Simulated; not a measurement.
# Rb2As2O8, PBE: a self-consistent calculation at fixed positions

Program: an electronic-structure code (development build), plane waves with its own PAW datasets. The cell is a known structure type with other elements put in, then strained and with its atoms displaced. It was generated, and needn't be a real material.

## Input

Lengths are in Å, energies in eV and positions fractional. Keys for the starting density, mixing and convergence are left out.

```yaml
crystal:
  lattice:
    - [-4.02309, 3.902714, 3.385399]
    - [4.110112, -3.92369, 3.508027]
    - [4.04847, 3.949071, -3.409217]
  atoms:
    - { symbol: Rb, position: [0.985295, 0.9858, 0.99483] }
    - { symbol: Rb, position: [0.741944, 0.242819, 0.498008] }
    - { symbol: As, position: [0.486947, 0.50292, 0.981179] }
    - { symbol: As, position: [0.24301, 0.747831, 0.498791] }
    - { symbol: O, position: [0.517972, 0.329725, 0.177821] }
    - { symbol: O, position: [0.077317, 0.410403, 0.311707] }
    - { symbol: O, position: [0.158481, 0.343247, 0.818915] }
    - { symbol: O, position: [0.098377, 0.768956, 0.683563] }
    - { symbol: O, position: [0.254703, 0.933023, 0.325048] }
    - { symbol: O, position: [0.686063, 0.501605, 0.820271] }
    - { symbol: O, position: [0.604569, 0.915738, 0.698059] }
    - { symbol: O, position: [0.672499, 0.846244, 0.183173] }
kpoints:
  mp_grid: { grid: [4, 4, 3], shift: [0.5, 0.0, 0.0] }
magnetization:
  spin_polarized: false
scf:
  occupations: { method: gaussian, width: 0.1258 }
  lower_state_search: "off"
hamiltonian:
  pseudopotentials: { kind: paw }
  xc: pbe
basis:
  ecutwfc: 420
```

## Result

- Free energy: -20772.3478 eV per cell, -1731.0290 eV per atom (its zero depends on the PAW datasets)
- Energy extrapolated to zero smearing: -20772.2482 eV per cell
- Valence electrons: 96
- k-points at the start of the run: 24
- Spin: not polarised

Electrons near each atom are the smooth valence density's integral over a sphere (radii in Å: Rb 1.40, As 1.40, O 0.95). The spheres may overlap, only waves up to 11 Å⁻¹ are summed, and the values aren't ionic charges.

| Atom | Electrons |
|---|---|
| Rb 1 | 7.57 |
| Rb 2 | 7.56 |
| As 3 | 15.02 |
| As 4 | 15.07 |
| O 5 | 5.38 |
| O 6 | 5.45 |
| O 7 | 5.59 |
| O 8 | 5.53 |
| O 9 | 5.46 |
| O 10 | 5.43 |
| O 11 | 5.43 |
| O 12 | 5.44 |

Long-wave Fourier components of the smooth valence density, as its integral over the cell times exp(-iG·r), in electrons:

| h k l | d, Å | Re | Im |
|---|---|---|---|
| 0 0 1 | 5.675 | 0.67 | 1.83 |
| 1 -1 0 | 5.638 | -0.90 | 0.77 |
| 0 1 0 | 5.330 | -7.97 | 9.36 |
| 1 0 -1 | 5.201 | -8.35 | 9.11 |
| 0 1 -1 | 5.196 | -7.22 | -5.60 |
| 1 0 0 | 5.164 | -7.86 | -8.17 |
| 1 -1 -1 | 4.078 | 41.8 | 0.22 |
| 1 -1 1 | 3.926 | 39.7 | 3.74 |
| 1 1 -1 | 3.446 | -0.68 | -0.60 |
| 0 1 1 | 3.237 | -14.2 | -13.2 |
| 1 -2 0 | 3.231 | -12.2 | 10.2 |
| 1 0 -2 | 3.186 | -12.0 | -11.1 |
| 2 -1 -1 | 3.166 | -12.6 | -13.8 |
| 1 -2 1 | 3.162 | -13.4 | -16.5 |

This state isn't known to be the ground state.
